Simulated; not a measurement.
# Eu2F4, PBE: a self-consistent calculation at fixed positions

Program: an electronic-structure code (development build), plane waves with its own PAW datasets. The cell matches entry 9009013 of the Crystallography Open Database, at 1.026 times its volume per atom.

## Input

Lengths are in Å, energies in eV and positions fractional. Keys for the starting density, mixing and convergence are left out.

```yaml
crystal:
  lattice:
    - [0.0, 5.84667513, 5.84667513]
    - [2.92333756, 0.0, 2.92333756]
    - [2.92333756, 2.92333756, 0.0]
  atoms:
    - { symbol: Eu, position: [0.0, 0.0, 0.0], spin: 7.0 }
    - { symbol: Eu, position: [0.5, 0.0, 0.0], spin: 7.0 }
    - { symbol: F, position: [0.125, 0.25, 0.25], spin: 0.0 }
    - { symbol: F, position: [0.625, 0.25, 0.25], spin: 0.0 }
    - { symbol: F, position: [0.375, 0.75, 0.75], spin: 0.0 }
    - { symbol: F, position: [0.875, 0.75, 0.75], spin: 0.0 }
kpoints:
  mp_grid: { grid: [3, 5, 5], shift: [0.5, 0.5, 0.5] }
magnetization:
  spin_polarized: true
scf:
  occupations: { method: methfessel_paxton, width: 0.1127 }
hamiltonian:
  pseudopotentials: { kind: paw }
  xc: pbe
basis:
  ecutwfc: 420
```

## Result

- Free energy: -20777.8804 eV per cell, -3462.9801 eV per atom (its zero depends on the PAW datasets)
- Energy extrapolated to zero smearing: -20777.8874 eV per cell
- Valence electrons: 62
- k-points at the start of the run: 24
- Spin: collinear
- Total spin moment of the cell: about 14.0 μB

Electrons near each atom are the smooth valence density's integral over a sphere (radii in Å: Eu 1.40, F 0.96). The spheres may overlap, only waves up to 11 Å⁻¹ are summed, and the values aren't ionic charges. The spin moments are the program's own, from other spheres that don't overlap.

| Atom | Electrons | Spin moment, μB |
|---|---|---|
| Eu 1 | 14.84 | 6.74 |
| Eu 2 | 14.84 | 6.74 |
| F 3 | 6.72 | 0.00 |
| F 4 | 6.72 | 0.00 |
| F 5 | 6.72 | 0.00 |
| F 6 | 6.72 | 0.00 |

Long-wave Fourier components of the smooth valence density, as its integral over the cell times exp(-iG·r), in electrons:

| h k l | d, Å | Re | Im |
|---|---|---|---|
| 2 0 0 | 3.376 | 21.7 | 0.00 |
| 0 0 1 | 3.376 | 21.7 | 0.00 |
| 0 1 0 | 3.376 | 21.7 | 0.00 |
| 2 1 1 | 3.376 | 21.7 | 0.00 |
| 0 1 1 | 2.923 | -2.60 | 0.00 |
| 2 0 1 | 2.923 | -2.60 | 0.00 |
| 2 1 0 | 2.923 | -2.60 | 0.00 |
| 2 0 -1 | 2.067 | 29.4 | 0.00 |
| 2 -1 0 | 2.067 | 29.4 | 0.00 |
| 4 1 1 | 2.067 | 29.4 | 0.00 |
| 0 1 -1 | 2.067 | 29.4 | 0.00 |
| 2 1 2 | 2.067 | 29.4 | 0.00 |
| 2 2 1 | 2.067 | 29.4 | 0.00 |
| 2 -1 -1 | 1.763 | 9.69 | 0.00 |

This state isn't known to be the ground state.
